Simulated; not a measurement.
# Tl2Fe2Se4, PBE: a self-consistent calculation at fixed positions

Program: an electronic-structure code (development build), plane waves with its own PAW datasets. The cell is a known structure type with other elements put in, then strained and with its atoms displaced. It was generated, and needn't be a real material.

## Input

Lengths are in Å, energies in eV and positions fractional. Keys for the starting density, mixing and convergence are left out.

```yaml
crystal:
  lattice:
    - [0.005998, 5.582998, -0.035493]
    - [6.156555, -2.784915, 0.025387]
    - [2.888427, 2.835288, -6.313396]
  atoms:
    - { symbol: Tl, position: [0.981925, 0.666718, 0.661109] }
    - { symbol: Tl, position: [0.937478, 0.283521, 0.34034] }
    - { symbol: Fe, position: [0.326012, 0.025857, 0.945152] }
    - { symbol: Fe, position: [0.778642, 0.058154, 0.970844] }
    - { symbol: Se, position: [0.334741, 0.229406, 0.6509] }
    - { symbol: Se, position: [0.719317, 0.772056, 0.340154] }
    - { symbol: Se, position: [0.407047, 0.744716, 0.930225] }
    - { symbol: Se, position: [0.587545, 0.29743, 0.095472] }
kpoints:
  mp_grid: { grid: [4, 3, 3], shift: [0.0, 0.0, 0.0] }
magnetization:
  spin_polarized: false
scf:
  occupations: { method: fermi_dirac }
  lower_state_search: "off"
hamiltonian:
  pseudopotentials: { kind: paw }
  xc: pbe
basis:
  ecutwfc: 420
```

## Result

- Free energy: -53724.8708 eV per cell, -6715.6089 eV per atom (its zero depends on the PAW datasets)
- Energy extrapolated to zero smearing: -53724.7181 eV per cell
- Valence electrons: 122
- k-points at the start of the run: 19
- Spin: not polarised

Electrons near each atom are the smooth valence density's integral over a sphere (radii in Å: Tl 1.40, Fe 1.40, Se 1.40). The spheres may overlap, only waves up to 11 Å⁻¹ are summed, and the values aren't ionic charges.

| Atom | Electrons |
|---|---|
| Tl 1 | 11.13 |
| Tl 2 | 11.16 |
| Fe 3 | 15.74 |
| Fe 4 | 15.36 |
| Se 5 | 14.90 |
| Se 6 | 14.70 |
| Se 7 | 15.09 |
| Se 8 | 14.92 |

Long-wave Fourier components of the smooth valence density, as its integral over the cell times exp(-iG·r), in electrons:

| h k l | d, Å | Re | Im |
|---|---|---|---|
| 0 0 1 | 6.299 | 25.3 | 5.13 |
| 0 1 0 | 5.603 | 19.3 | -7.96 |
| 0 1 1 | 5.463 | 19.3 | 2.33 |
| 1 0 1 | 4.987 | 3.76 | -4.84 |
| 1 -1 0 | 4.955 | -3.40 | -6.06 |
| 1 -1 1 | 4.395 | -9.25 | -0.35 |
| 1 0 0 | 4.356 | -17.2 | 7.15 |
| 1 0 2 | 3.578 | -25.1 | -0.20 |
| 1 -1 -1 | 3.534 | -33.4 | 6.51 |
| 0 1 -1 | 3.522 | 23.6 | -9.71 |
| 0 1 2 | 3.418 | -5.48 | 13.7 |
| 1 1 1 | 3.290 | 20.4 | -9.89 |
| 1 -2 0 | 3.289 | 17.0 | 2.97 |
| 0 0 2 | 3.149 | 16.5 | 9.49 |

This state isn't known to be the ground state.
